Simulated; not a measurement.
# GaNb4S8, r2SCAN: a self-consistent calculation at fixed positions

Program: an electronic-structure code (development build), plane waves with its own PAW datasets. The cell is strained, with displaced atoms. It was generated, and needn't be a real material.

## Input

Lengths are in Å, energies in eV and positions fractional. Keys for the starting density, mixing and convergence are left out.

```yaml
crystal:
  lattice:
    - [0.076715, 4.930239, 5.046198]
    - [5.038333, 0.084609, 5.038304]
    - [5.101684, 4.985695, 0.021258]
  atoms:
    - { symbol: Ga, position: [0.002659, 0.995646, 0.993256] }
    - { symbol: Nb, position: [0.604223, 0.607818, 0.601608] }
    - { symbol: Nb, position: [0.179363, 0.609422, 0.603633] }
    - { symbol: Nb, position: [0.613929, 0.598854, 0.182008] }
    - { symbol: Nb, position: [0.613198, 0.190939, 0.597666] }
    - { symbol: S, position: [0.367389, 0.360696, 0.370337] }
    - { symbol: S, position: [0.90345, 0.371772, 0.35852] }
    - { symbol: S, position: [0.365387, 0.373391, 0.894779] }
    - { symbol: S, position: [0.366229, 0.897608, 0.364298] }
    - { symbol: S, position: [0.866165, 0.872663, 0.863752] }
    - { symbol: S, position: [0.402276, 0.863274, 0.853687] }
    - { symbol: S, position: [0.86073, 0.864437, 0.405374] }
    - { symbol: S, position: [0.866482, 0.388321, 0.872158] }
kpoints:
  mp_grid: { grid: [3, 3, 3], shift: [0.0, 0.5, 0.0] }
magnetization:
  spin_polarized: false
scf:
  occupations: { method: fermi_dirac, width: 0.0388 }
  lower_state_search: "off"
hamiltonian:
  pseudopotentials: { kind: paw }
  xc: r2scan
basis:
  ecutwfc: 500
```

## Result

- Free energy: -29306.6340 eV per cell, -2254.3565 eV per atom (its zero depends on the PAW datasets)
- Energy extrapolated to zero smearing: -29306.6167 eV per cell
- Valence electrons: 113
- k-points at the start of the run: 14
- Spin: not polarised

Electrons near each atom are the smooth valence density's integral over a sphere (radii in Å: Ga 1.40, Nb 1.40, S 1.32). The spheres may overlap, only waves up to 11 Å⁻¹ are summed, and the values aren't ionic charges.

| Atom | Electrons |
|---|---|
| Ga 1 | 12.27 |
| Nb 2 | 11.49 |
| Nb 3 | 11.44 |
| Nb 4 | 11.45 |
| Nb 5 | 11.49 |
| S 6 | 5.50 |
| S 7 | 5.59 |
| S 8 | 5.54 |
| S 9 | 5.55 |
| S 10 | 5.50 |
| S 11 | 5.46 |
| S 12 | 5.47 |
| S 13 | 5.48 |

Long-wave Fourier components of the smooth valence density, as the integral over the cell of the density times exp(-iG·r), in electrons:

| h k l | d, Å | Re | Im |
|---|---|---|---|
| 1 1 1 | 5.835 | -9.35 | -8.36 |
| 0 0 1 | 5.802 | -10.2 | 9.93 |
| 1 0 0 | 5.716 | -8.60 | 10.5 |
| 0 1 0 | 5.703 | -9.75 | 9.70 |
| 1 1 0 | 5.032 | 18.0 | -0.21 |
| 0 1 1 | 5.030 | 16.2 | 0.82 |
| 1 0 1 | 4.914 | 18.1 | 0.25 |
| 1 1 2 | 3.566 | 11.9 | 1.72 |
| 1 2 1 | 3.562 | 12.1 | 1.33 |
| 1 0 -1 | 3.553 | 11.7 | -0.67 |
| 2 1 1 | 3.526 | 11.7 | -0.98 |
| 0 1 -1 | 3.505 | 12.2 | -1.05 |
| 1 -1 0 | 3.467 | 11.5 | -0.75 |
| 1 2 2 | 3.055 | 15.4 | -7.91 |

This state isn't known to be the ground state.
